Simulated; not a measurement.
# Ag2Pb4, r2SCAN: a self-consistent calculation at fixed positions

Program: an electronic-structure code (development build), plane waves with its own PAW datasets. The cell is a known structure type with other elements put in, at an estimated volume, with no exact symmetry. It was generated, and needn't be a real material.

## Input

Lengths are in Å, energies in eV and positions fractional. Keys for the starting density, mixing and convergence are left out.

```yaml
crystal:
  lattice:
    - [-0.00107156, -0.00079698, 5.89600828]
    - [3.61389981, -3.61395631, 2.94783612]
    - [3.61423386, 3.6132188, -2.94914955]
  atoms:
    - { symbol: Ag, position: [0.250702, 0.986713, 0.992678] }
    - { symbol: Ag, position: [0.767548, 0.006227, 0.010259] }
    - { symbol: Pb, position: [0.656037, 0.506875, 0.806573] }
    - { symbol: Pb, position: [0.150914, 0.192843, 0.511538] }
    - { symbol: Pb, position: [0.347451, 0.498471, 0.185555] }
    - { symbol: Pb, position: [0.861263, 0.797838, 0.513218] }
kpoints:
  mp_grid: { grid: [4, 4, 4], shift: [0.0, 0.0, 0.0] }
magnetization:
  spin_polarized: false
scf:
  occupations: { method: fermi_dirac, width: 0.0108 }
  lower_state_search: "off"
hamiltonian:
  pseudopotentials: { kind: paw }
  xc: r2scan
basis:
  ecutwfc: 500
```

## Result

- Free energy: -62891.0607 eV per cell, -10481.8434 eV per atom (its zero depends on the PAW datasets)
- Energy extrapolated to zero smearing: -62891.0602 eV per cell
- Valence electrons: 94
- k-points at the start of the run: 36
- Spin: not polarised

Electrons near each atom are the smooth valence density's integral over a sphere (radii in Å: Ag 1.40, Pb 1.40). The spheres may overlap, only waves up to 11 Å⁻¹ are summed, and the values aren't ionic charges.

| Atom | Electrons |
|---|---|
| Ag 1 | 18.06 |
| Ag 2 | 18.06 |
| Pb 3 | 11.99 |
| Pb 4 | 12.00 |
| Pb 5 | 11.99 |
| Pb 6 | 12.00 |

Long-wave Fourier components of the smooth valence density, as its integral over the cell times exp(-iG·r), in electrons:

| h k l | d, Å | Re | Im |
|---|---|---|---|
| 0 1 0 | 5.111 | 17.8 | 1.30 |
| 0 0 1 | 5.110 | 18.9 | 1.60 |
| 1 0 -1 | 4.570 | -1.18 | -0.91 |
| 1 1 -1 | 4.569 | 1.33 | 1.37 |
| 1 1 0 | 4.568 | 3.50 | -0.34 |
| 1 0 0 | 4.568 | 2.65 | -0.45 |
| 0 1 1 | 3.614 | 15.4 | 0.60 |
| 0 1 -1 | 3.613 | 16.6 | 0.54 |
| 2 1 -1 | 2.948 | 4.53 | 1.58 |
| 1 -1 -1 | 2.835 | -22.4 | 0.12 |
| 1 0 -2 | 2.835 | 20.8 | 0.22 |
| 1 1 -2 | 2.834 | -21.3 | -0.09 |
| 1 2 -1 | 2.834 | 24.8 | 0.74 |
| 1 2 0 | 2.834 | -16.7 | 0.00 |

This state isn't known to be the ground state.
